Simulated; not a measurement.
# Br2Li2O4H8, a composed functional: a self-consistent calculation at fixed positions

Program: an electronic-structure code (development build), plane waves with its own PAW datasets. The cell is strained, with displaced atoms. It was generated, and needn't be a real material.

## Input

Lengths are in Å, energies in eV and positions fractional. Keys for the starting density, mixing and convergence are left out.

```yaml
crystal:
  lattice:
    - [5.19993, 0.048651, 0.032343]
    - [2.649433, 5.72761, 0.015675]
    - [0.929827, 2.666685, 5.62587]
  atoms:
    - { symbol: Br, position: [0.258674, 0.123351, 0.222713] }
    - { symbol: Br, position: [0.735846, 0.874819, 0.759709] }
    - { symbol: Li, position: [0.305035, 0.385599, 0.482596] }
    - { symbol: Li, position: [0.696577, 0.618951, 0.519421] }
    - { symbol: O, position: [0.985134, 0.706467, 0.308033] }
    - { symbol: O, position: [0.005217, 0.286059, 0.705783] }
    - { symbol: O, position: [0.616558, 0.474525, 0.298619] }
    - { symbol: O, position: [0.391213, 0.512139, 0.722507] }
    - { symbol: H, position: [0.964389, 0.875764, 0.307814] }
    - { symbol: H, position: [0.050325, 0.127987, 0.687707] }
    - { symbol: H, position: [0.808149, 0.368037, 0.293132] }
    - { symbol: H, position: [0.191245, 0.62257, 0.689858] }
    - { symbol: H, position: [0.568363, 0.63258, 0.12719] }
    - { symbol: H, position: [0.424718, 0.377256, 0.851073] }
    - { symbol: H, position: [0.957688, 0.783573, 0.136422] }
    - { symbol: H, position: [0.038691, 0.228579, 0.860931] }
kpoints:
  mp_grid: { grid: [4, 4, 3], shift: [0.0, 0.0, 0.5] }
magnetization:
  spin_polarized: false
scf:
  occupations: { method: fermi_dirac }
  lower_state_search: "off"
hamiltonian:
  pseudopotentials: { kind: paw }
  xc: { exchange: r2scan, correlation: pbe }
total_charge: 2
basis:
  ecutwfc: 500
```

## Result

- Free energy: -8405.5815 eV per cell, -525.3488 eV per atom (its zero depends on the PAW datasets)
- Energy extrapolated to zero smearing: -8405.3899 eV per cell
- Valence electrons: 50
- k-points at the start of the run: 26
- Spin: not polarised

Electrons near each atom are the smooth valence density's integral over a sphere (radii in Å: Br 1.40, Li 1.40, O 0.95, H 0.66). The spheres may overlap, only waves up to 11 Å⁻¹ are summed, and the values aren't ionic charges.

| Atom | Electrons |
|---|---|
| Br 1 | 5.76 |
| Br 2 | 5.76 |
| Li 3 | 3.24 |
| Li 4 | 3.31 |
| O 5 | 5.97 |
| O 6 | 6.08 |
| O 7 | 5.93 |
| O 8 | 6.12 |
| H 9 | 0.90 |
| H 10 | 1.01 |
| H 11 | 1.13 |
| H 12 | 1.06 |
| H 13 | 0.82 |
| H 14 | 1.44 |
| H 15 | 1.04 |
| H 16 | 1.27 |

Long-wave Fourier components of the smooth valence density, as its integral over the cell times exp(-iG·r), in electrons:

| h k l | d, Å | Re | Im |
|---|---|---|---|
| 0 0 1 | 5.620 | -8.89 | 0.49 |
| 0 1 0 | 5.156 | -10.9 | -0.47 |
| 0 1 1 | 5.014 | 10.6 | -0.81 |
| 1 0 0 | 4.695 | 2.16 | 0.46 |
| 1 1 0 | 4.495 | -1.51 | -0.17 |
| 1 1 1 | 4.266 | -1.82 | -0.24 |
| 1 0 -1 | 3.682 | -1.48 | -0.60 |
| 1 0 1 | 3.529 | 0.64 | -1.22 |
| 0 1 -1 | 3.182 | 1.60 | -0.25 |
| 1 2 1 | 3.089 | 1.85 | 0.01 |
| 0 1 2 | 3.082 | -0.36 | -0.84 |
| 1 1 -1 | 3.052 | -0.12 | -0.58 |
| 1 -1 -1 | 2.944 | 16.9 | 0.13 |
| 1 -1 0 | 2.930 | 12.4 | -0.23 |

This state isn't known to be the ground state.
